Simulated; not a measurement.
# B2F6, BLYP: a self-consistent calculation at fixed positions

Program: an electronic-structure code (development build), plane waves with its own PAW datasets. The cell is a known structure type with other elements put in, then strained and with its atoms displaced. It was generated, and needn't be a real material.

## Input

Lengths are in Å, energies in eV and positions fractional. Keys for the starting density, mixing and convergence are left out.

```yaml
crystal:
  lattice:
    - [4.755919, 0.027087, 0.021456]
    - [-2.354502, 4.022294, -0.058746]
    - [-2.351604, 1.283834, 3.971861]
  atoms:
    - { symbol: B, position: [0.013666, 0.004159, 0.041873] }
    - { symbol: B, position: [0.465134, 0.49745, 0.492417] }
    - { symbol: F, position: [0.140601, 0.621296, 0.258339] }
    - { symbol: F, position: [0.371294, 0.254102, 0.273519] }
    - { symbol: F, position: [0.743746, 0.833772, 0.257161] }
    - { symbol: F, position: [0.868145, 0.354628, 0.744385] }
    - { symbol: F, position: [0.667656, 0.767075, 0.771897] }
    - { symbol: F, position: [0.23324, 0.167925, 0.715579] }
kpoints:
  mp_grid: { grid: [5, 5, 5], shift: [0.5, 0.5, 0.5] }
magnetization:
  spin_polarized: false
scf:
  occupations: { method: fermi_dirac }
  lower_state_search: "off"
hamiltonian:
  pseudopotentials: { kind: paw }
  xc: blyp
basis:
  ecutwfc: 420
```

## Result

- Free energy: -5174.7078 eV per cell, -646.8385 eV per atom (its zero depends on the PAW datasets)
- Energy extrapolated to zero smearing: -5174.7078 eV per cell
- Valence electrons: 48
- k-points at the start of the run: 63
- Spin: not polarised

Electrons near each atom are the smooth valence density's integral over a sphere (radii in Å: B 1.15, F 0.96). The spheres may overlap, only waves up to 11 Å⁻¹ are summed, and the values aren't ionic charges.

| Atom | Electrons |
|---|---|
| B 1 | 2.59 |
| B 2 | 2.96 |
| F 3 | 6.72 |
| F 4 | 6.73 |
| F 5 | 6.71 |
| F 6 | 6.67 |
| F 7 | 6.69 |
| F 8 | 6.72 |

Long-wave Fourier components of the smooth valence density, as its integral over the cell times exp(-iG·r), in electrons:

| h k l | d, Å | Re | Im |
|---|---|---|---|
| 0 0 1 | 3.998 | -2.22 | -0.40 |
| 1 0 0 | 3.890 | 1.19 | 0.34 |
| 0 1 0 | 3.852 | -1.57 | -0.77 |
| 1 -1 -1 | 3.836 | 0.78 | 0.77 |
| 1 -1 0 | 3.403 | 9.75 | 1.71 |
| 1 0 -1 | 3.401 | 8.29 | 0.62 |
| 0 1 1 | 3.311 | 8.72 | 3.44 |
| 0 1 -1 | 2.435 | -4.99 | 1.10 |
| 1 0 1 | 2.419 | -4.45 | 3.73 |
| 1 -1 -2 | 2.392 | -3.66 | -1.47 |
| 2 -1 -1 | 2.378 | -11.2 | 0.64 |
| 1 1 0 | 2.353 | -13.2 | 1.10 |
| 1 -2 -1 | 2.330 | -8.86 | 0.33 |
| 1 -1 1 | 2.086 | -1.77 | 1.22 |

This state isn't known to be the ground state.
